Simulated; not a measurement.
# Se6Ti2, r2SCAN: a self-consistent calculation at fixed positions

Program: an electronic-structure code (development build), plane waves with its own PAW datasets. The cell is a known structure type with other elements put in, at an estimated volume. It was generated, and needn't be a real material.

## Input

Lengths are in Å, energies in eV and positions fractional. Keys for the starting density, mixing and convergence are left out.

```yaml
crystal:
  lattice:
    - [6.147357, 0.0, 0.0]
    - [-3.073679, 5.32377, 0.0]
    - [0.0, 0.0, 5.60386]
  atoms:
    - { symbol: Se, position: [0.31705, 0.0, 0.25] }
    - { symbol: Se, position: [0.31705, 0.31705, 0.75] }
    - { symbol: Se, position: [0.0, 0.31705, 0.25] }
    - { symbol: Se, position: [0.68295, 0.0, 0.75] }
    - { symbol: Se, position: [0.68295, 0.68295, 0.25] }
    - { symbol: Se, position: [0.0, 0.68295, 0.75] }
    - { symbol: Ti, position: [0.0, 0.0, 0.0] }
    - { symbol: Ti, position: [0.0, 0.0, 0.5] }
kpoints:
  mp_grid: { grid: [4, 4, 3], shift: [0.0, 0.0, 0.5] }
magnetization:
  spin_polarized: false
scf:
  occupations: { method: fermi_dirac }
  lower_state_search: "off"
hamiltonian:
  pseudopotentials: { kind: paw }
  xc: r2scan
basis:
  ecutwfc: 500
```

## Result

- Free energy: -37881.4452 eV per cell, -4735.1807 eV per atom (its zero depends on the PAW datasets)
- Energy extrapolated to zero smearing: -37881.3046 eV per cell
- Valence electrons: 120
- k-points at the start of the run: 8
- Spin: not polarised

Electrons near each atom are the smooth valence density's integral over a sphere (radii in Å: Se 1.40, Ti 1.40). The spheres may overlap, only waves up to 11 Å⁻¹ are summed, and the values aren't ionic charges.

| Atom | Electrons |
|---|---|
| Se 1 | 15.02 |
| Se 2 | 15.02 |
| Se 3 | 15.02 |
| Se 4 | 15.02 |
| Se 5 | 15.02 |
| Se 6 | 15.02 |
| Ti 7 | 11.56 |
| Ti 8 | 11.56 |

Long-wave Fourier components of the smooth valence density, as its integral over the cell times exp(-iG·r), in electrons:

| h k l | d, Å | Re | Im |
|---|---|---|---|
| 1 -1 0 | 5.324 | 25.0 | 0.00 |
| 0 1 0 | 5.324 | 25.0 | 0.00 |
| 1 0 0 | 5.324 | 25.0 | 0.00 |
| 1 -2 0 | 3.074 | -17.8 | 0.00 |
| 2 -1 0 | 3.074 | -17.8 | 0.00 |
| 1 1 0 | 3.074 | -17.8 | 0.00 |
| 0 0 2 | 2.802 | -48.5 | 0.00 |
| 1 -2 1 | 2.695 | -51.8 | 0.00 |
| 1 -2 -1 | 2.695 | 51.8 | 0.00 |
| 2 -1 1 | 2.695 | 51.8 | 0.00 |
| 2 -1 -1 | 2.695 | -51.8 | 0.00 |
| 1 1 1 | 2.695 | -51.8 | 0.00 |
| 1 1 -1 | 2.695 | 51.8 | 0.00 |
| 2 -2 0 | 2.662 | 6.49 | 0.00 |

This state isn't known to be the ground state.
